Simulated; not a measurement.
# Au2Pr, PBE: a self-consistent calculation at fixed positions

Program: an electronic-structure code (development build), plane waves with its own PAW datasets. The cell is a known structure type with other elements put in, then strained and with its atoms displaced. It was generated, and needn't be a real material.

## Input

Lengths are in Å, energies in eV and positions fractional. Keys for the starting density, mixing and convergence are left out.

```yaml
crystal:
  lattice:
    - [0.015302, 3.727848, -0.003071]
    - [3.734065, 0.015302, 0.017621]
    - [1.853175, 1.875323, -4.551912]
  atoms:
    - { symbol: Au, position: [0.322788, 0.325197, 0.327837], spin: 0.0 }
    - { symbol: Au, position: [0.637608, 0.638957, 0.676683], spin: 0.0 }
    - { symbol: Pr, position: [0.979805, 0.989125, 0.063271], spin: 2.0 }
kpoints:
  mp_grid: { grid: [5, 5, 4], shift: [0.0, 0.5, 0.5] }
magnetization:
  spin_polarized: true
scf:
  occupations: { method: fermi_dirac }
hamiltonian:
  pseudopotentials: { kind: paw }
  xc: pbe
basis:
  ecutwfc: 420
```

## Result

- Free energy: -33234.8563 eV per cell, -11078.2854 eV per atom (its zero depends on the PAW datasets)
- Energy extrapolated to zero smearing: -33234.7535 eV per cell
- Valence electrons: 51
- k-points at the start of the run: 50
- Spin: collinear
- Total spin moment of the cell: about 2.3 μB

Electrons near each atom are the smooth valence density's integral over a sphere (radii in Å: Au 1.40, Pr 1.40). The spheres may overlap, only waves up to 11 Å⁻¹ are summed, and the values aren't ionic charges. The spin moments are the program's own, from other spheres that don't overlap.

| Atom | Electrons | Spin moment, μB |
|---|---|---|
| Au 1 | 17.98 | 0.01 |
| Au 2 | 17.90 | 0.01 |
| Pr 3 | 10.61 | 2.04 |

Long-wave Fourier components of the smooth valence density, as its integral over the cell times exp(-iG·r), in electrons:

| h k l | d, Å | Re | Im |
|---|---|---|---|
| 0 0 1 | 4.559 | -5.92 | -3.17 |
| 0 1 0 | 3.467 | -7.68 | -1.16 |
| 1 0 1 | 3.453 | -6.33 | -3.26 |
| 1 0 0 | 3.449 | -7.62 | -0.92 |
| 0 1 1 | 3.444 | -6.39 | -3.47 |
| 1 1 1 | 2.649 | 24.7 | 3.65 |
| 1 -1 0 | 2.627 | 25.1 | 0.51 |
| 0 1 -1 | 2.368 | 21.2 | 3.91 |
| 1 0 2 | 2.358 | 20.8 | -0.52 |
| 1 0 -1 | 2.354 | 20.8 | 4.27 |
| 0 1 2 | 2.346 | 20.5 | -0.87 |
| 1 1 0 | 2.296 | -3.13 | -0.91 |
| 1 1 2 | 2.285 | -5.81 | -3.86 |
| 1 -1 1 | 2.284 | -4.49 | -1.16 |

This state isn't known to be the ground state. An open f shell has many self-consistent states, and a run often ends in a higher one.
